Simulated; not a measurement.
# PtC4H12, revPBE: a self-consistent calculation at fixed positions

Program: an electronic-structure code (development build), plane waves with its own PAW datasets. The system is an isolated atom, molecule or cluster in a periodic box.

## Input

Lengths are in Å, energies in eV and positions fractional. Keys for the starting density, mixing and convergence are left out.

```yaml
crystal:
  lattice:
    - [13.304423, 0.0, 0.0]
    - [0.0, 13.304423, 0.0]
    - [0.0, 0.0, 13.304423]
  atoms:
    - { symbol: Pt, position: [0.5, 0.5, 0.5] }
    - { symbol: C, position: [0.593751424, 0.593751424, 0.593751424] }
    - { symbol: H, position: [0.577787575, 0.577787575, 0.672507059] }
    - { symbol: H, position: [0.672507059, 0.577787575, 0.577787575] }
    - { symbol: H, position: [0.577787575, 0.672507059, 0.577787575] }
    - { symbol: C, position: [0.593751424, 0.406248576, 0.406248576] }
    - { symbol: H, position: [0.640933897, 0.359066103, 0.453785586] }
    - { symbol: H, position: [0.546214414, 0.359066103, 0.359066103] }
    - { symbol: H, position: [0.640933897, 0.453785586, 0.359066103] }
    - { symbol: C, position: [0.406248576, 0.593751424, 0.406248576] }
    - { symbol: H, position: [0.359066103, 0.640933897, 0.453785586] }
    - { symbol: H, position: [0.453785586, 0.640933897, 0.359066103] }
    - { symbol: H, position: [0.359066103, 0.546214414, 0.359066103] }
    - { symbol: C, position: [0.406248576, 0.406248576, 0.593751424] }
    - { symbol: H, position: [0.422212425, 0.422212425, 0.672507059] }
    - { symbol: H, position: [0.327492941, 0.422212425, 0.577787575] }
    - { symbol: H, position: [0.422212425, 0.327492941, 0.577787575] }
kpoints:
  mp_grid: { grid: [1, 1, 1], shift: [0.0, 0.0, 0.0] }
magnetization:
  spin_polarized: false
scf:
  occupations: { method: gaussian, width: 0.0585 }
  lower_state_search: "off"
hamiltonian:
  pseudopotentials: { kind: paw }
  xc: revpbe
basis:
  ecutwfc: 420
```

## Result

- Free energy: -13730.0048 eV per cell, -807.6473 eV per atom (its zero depends on the PAW datasets)
- Energy extrapolated to zero smearing: -13729.9597 eV per cell
- Valence electrons: 46
- k-points at the start of the run: 1
- Spin: not polarised

Electrons near each atom are the smooth valence density's integral over a sphere (radii in Å: Pt 1.40, C 1.06, H 0.66). The spheres may overlap, only waves up to 11 Å⁻¹ are summed, and the values aren't ionic charges.

| Atom | Electrons |
|---|---|
| Pt 1 | 16.99 |
| C 2 | 4.35 |
| H 3 | 0.87 |
| H 4 | 0.87 |
| H 5 | 0.87 |
| C 6 | 4.36 |
| H 7 | 0.87 |
| H 8 | 0.87 |
| H 9 | 0.87 |
| C 10 | 4.36 |
| H 11 | 0.87 |
| H 12 | 0.87 |
| H 13 | 0.87 |
| C 14 | 4.35 |
| H 15 | 0.87 |
| H 16 | 0.87 |
| H 17 | 0.87 |

Long-wave Fourier components of the smooth valence density, as its integral over the cell times exp(-iG·r), in electrons:

| h k l | d, Å | Re | Im |
|---|---|---|---|
| 0 0 1 | 13.304 | -39.1 | -0.02 |
| 0 1 0 | 13.304 | -39.1 | 0.00 |
| 1 0 0 | 13.304 | -39.1 | 0.00 |
| 0 1 1 | 9.408 | 33.6 | 0.00 |
| 0 1 -1 | 9.408 | 33.6 | 0.00 |
| 1 0 1 | 9.408 | 33.6 | 0.00 |
| 1 0 -1 | 9.408 | 33.6 | 0.00 |
| 1 1 0 | 9.408 | 33.6 | 0.00 |
| 1 -1 0 | 9.408 | 33.6 | 0.00 |
| 1 1 1 | 7.681 | -29.3 | -4.59 |
| 1 1 -1 | 7.681 | -29.3 | 4.59 |
| 1 -1 1 | 7.681 | -29.2 | 4.66 |
| 1 -1 -1 | 7.681 | -29.2 | -4.66 |
| 0 0 2 | 6.652 | 23.4 | 0.04 |

This state isn't known to be the ground state.
